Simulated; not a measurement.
# In2, r2SCAN: a self-consistent calculation at fixed positions

Program: an electronic-structure code (development build), plane waves with its own PAW datasets. The system is an isolated atom, molecule or cluster in a periodic box.

## Input

Lengths are in Å, energies in eV and positions fractional. Keys for the starting density, mixing and convergence are left out.

```yaml
crystal:
  lattice:
    - [11.856278, 0.0, 0.0]
    - [0.0, 12.603879, 0.0]
    - [0.0, 0.0, 10.817211]
  atoms:
    - { symbol: In, position: [0.778283, 0.182623, 0.586284] }
    - { symbol: In, position: [0.93792, 0.347621, 0.500349] }
kpoints:
  mp_grid: { grid: [1, 1, 1], shift: [0.0, 0.0, 0.0] }
magnetization:
  spin_polarized: false
scf:
  occupations: { method: fermi_dirac }
  lower_state_search: "off"
hamiltonian:
  pseudopotentials: { kind: paw }
  xc: r2scan
basis:
  ecutwfc: 500
```

## Result

- Free energy: -11219.8125 eV per cell, -5609.9063 eV per atom (its zero depends on the PAW datasets)
- Energy extrapolated to zero smearing: -11219.6309 eV per cell
- Valence electrons: 26
- k-points at the start of the run: 1
- Spin: not polarised

Electrons near each atom are the smooth valence density's integral over a sphere (radii in Å: In 1.40). The spheres may overlap, only waves up to 11 Å⁻¹ are summed, and the values aren't ionic charges.

| Atom | Electrons |
|---|---|
| In 1 | 11.29 |
| In 2 | 11.29 |

Long-wave Fourier components of the smooth valence density, as its integral over the cell times exp(-iG·r), in electrons:

| h k l | d, Å | Re | Im |
|---|---|---|---|
| 0 1 0 | 12.604 | -2.05 | -21.6 |
| 1 0 0 | 11.856 | 13.7 | 16.9 |
| 0 0 1 | 10.817 | -22.9 | 6.39 |
| 1 1 0 | 8.636 | 8.87 | -8.68 |
| 1 -1 0 | 8.636 | -20.0 | 13.2 |
| 0 1 1 | 8.209 | 8.26 | 21.5 |
| 0 1 -1 | 8.209 | -2.93 | 16.4 |
| 1 0 1 | 7.991 | -18.7 | -13.4 |
| 1 0 -1 | 7.991 | -6.67 | -15.5 |
| 1 1 1 | 6.749 | -8.33 | 14.4 |
| 1 1 -1 | 6.749 | -5.45 | 2.99 |
| 1 -1 1 | 6.749 | 14.3 | -16.5 |
| 1 -1 -1 | 6.749 | 21.0 | -6.78 |
| 0 2 0 | 6.302 | -11.1 | 2.14 |

This state isn't known to be the ground state.
